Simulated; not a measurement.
# Rb2KF6V, LDA +U: a self-consistent calculation at fixed positions

Program: an electronic-structure code (development build), plane waves with its own PAW datasets. The cell is strained, with displaced atoms. It was generated, and needn't be a real material.

## Input

Lengths are in Å, energies in eV and positions fractional. Keys for the starting density, mixing and convergence are left out.

```yaml
crystal:
  lattice:
    - [0.197293, 4.367011, 4.471889]
    - [4.575967, -0.007319, 4.676501]
    - [4.460558, 4.456215, 0.108089]
  atoms:
    - { symbol: Rb, position: [0.290901, 0.228787, 0.235761] }
    - { symbol: Rb, position: [0.781449, 0.726371, 0.774908] }
    - { symbol: K, position: [0.457791, 0.552052, 0.481886] }
    - { symbol: F, position: [0.814404, 0.238505, 0.194721] }
    - { symbol: F, position: [0.210027, 0.790377, 0.250751] }
    - { symbol: F, position: [0.229244, 0.795682, 0.775183] }
    - { symbol: F, position: [0.829076, 0.256753, 0.736236] }
    - { symbol: F, position: [0.235994, 0.215285, 0.770109] }
    - { symbol: F, position: [0.779884, 0.747401, 0.270345] }
    - { symbol: V, position: [0.975569, 0.007146, 0.001346] }
kpoints:
  mp_grid: { grid: [4, 4, 4], shift: [0.0, 0.5, 0.0] }
magnetization:
  spin_polarized: true
  magnetic_field: 3.0
scf:
  occupations: { method: fermi_dirac }
hamiltonian:
  pseudopotentials: { kind: paw }
  xc: lda
  hubbard:
    projectors: all-electron-ortho-atomic
    sites: [{ species: V, l: d, u_eff: 4.7 }]
basis:
  ecutwfc: 420
```

## Result

- Free energy: -15468.8754 eV per cell, -1546.8875 eV per atom (its zero depends on the PAW datasets)
- Energy extrapolated to zero smearing: -15468.8754 eV per cell
- Valence electrons: 82
- k-points at the start of the run: 32
- Spin: collinear
- Total spin moment of the cell: about 2.0 μB

Electrons near each atom are the smooth valence density's integral over a sphere (radii in Å: Rb 1.40, K 1.40, F 0.96, V 1.40). The spheres may overlap, only waves up to 11 Å⁻¹ are summed, and the values aren't ionic charges. The spin moments are the program's own, from other spheres that don't overlap.

| Atom | Electrons | Spin moment, μB |
|---|---|---|
| Rb 1 | 7.43 | 0.00 |
| Rb 2 | 7.43 | 0.00 |
| K 3 | 8.06 | 0.00 |
| F 4 | 6.69 | 0.00 |
| F 5 | 6.70 | -0.01 |
| F 6 | 6.70 | 0.00 |
| F 7 | 6.70 | 0.00 |
| F 8 | 6.66 | -0.01 |
| F 9 | 6.67 | 0.01 |
| V 10 | 12.52 | 1.49 |

Eigenvalues of the Hubbard occupation matrices (spin up; spin down):

- V 10 3d: 0.11 0.19 0.23 0.99 0.99; 0.06 0.07 0.09 0.15 0.19

Long-wave Fourier components of the smooth valence density, as its integral over the cell times exp(-iG·r), in electrons:

| h k l | d, Å | Re | Im |
|---|---|---|---|
| 0 1 0 | 5.260 | 8.80 | 1.49 |
| 1 1 1 | 5.251 | 10.4 | -0.44 |
| 0 0 1 | 5.086 | 7.72 | -0.66 |
| 1 0 0 | 4.950 | 13.1 | -1.35 |
| 1 1 0 | 4.511 | 16.3 | -5.53 |
| 1 0 1 | 4.414 | 17.7 | 5.17 |
| 0 1 1 | 4.411 | 18.3 | -4.55 |
| 1 2 1 | 3.271 | 12.4 | -2.92 |
| 0 1 -1 | 3.191 | 11.0 | -3.94 |
| 1 1 2 | 3.151 | 11.7 | 0.95 |
| 2 1 1 | 3.120 | 12.8 | 1.95 |
| 1 -1 0 | 3.090 | 11.6 | -0.41 |
| 1 0 -1 | 3.049 | 11.0 | 0.20 |
| 1 2 0 | 2.776 | -0.42 | 2.00 |

This state isn't known to be the ground state.
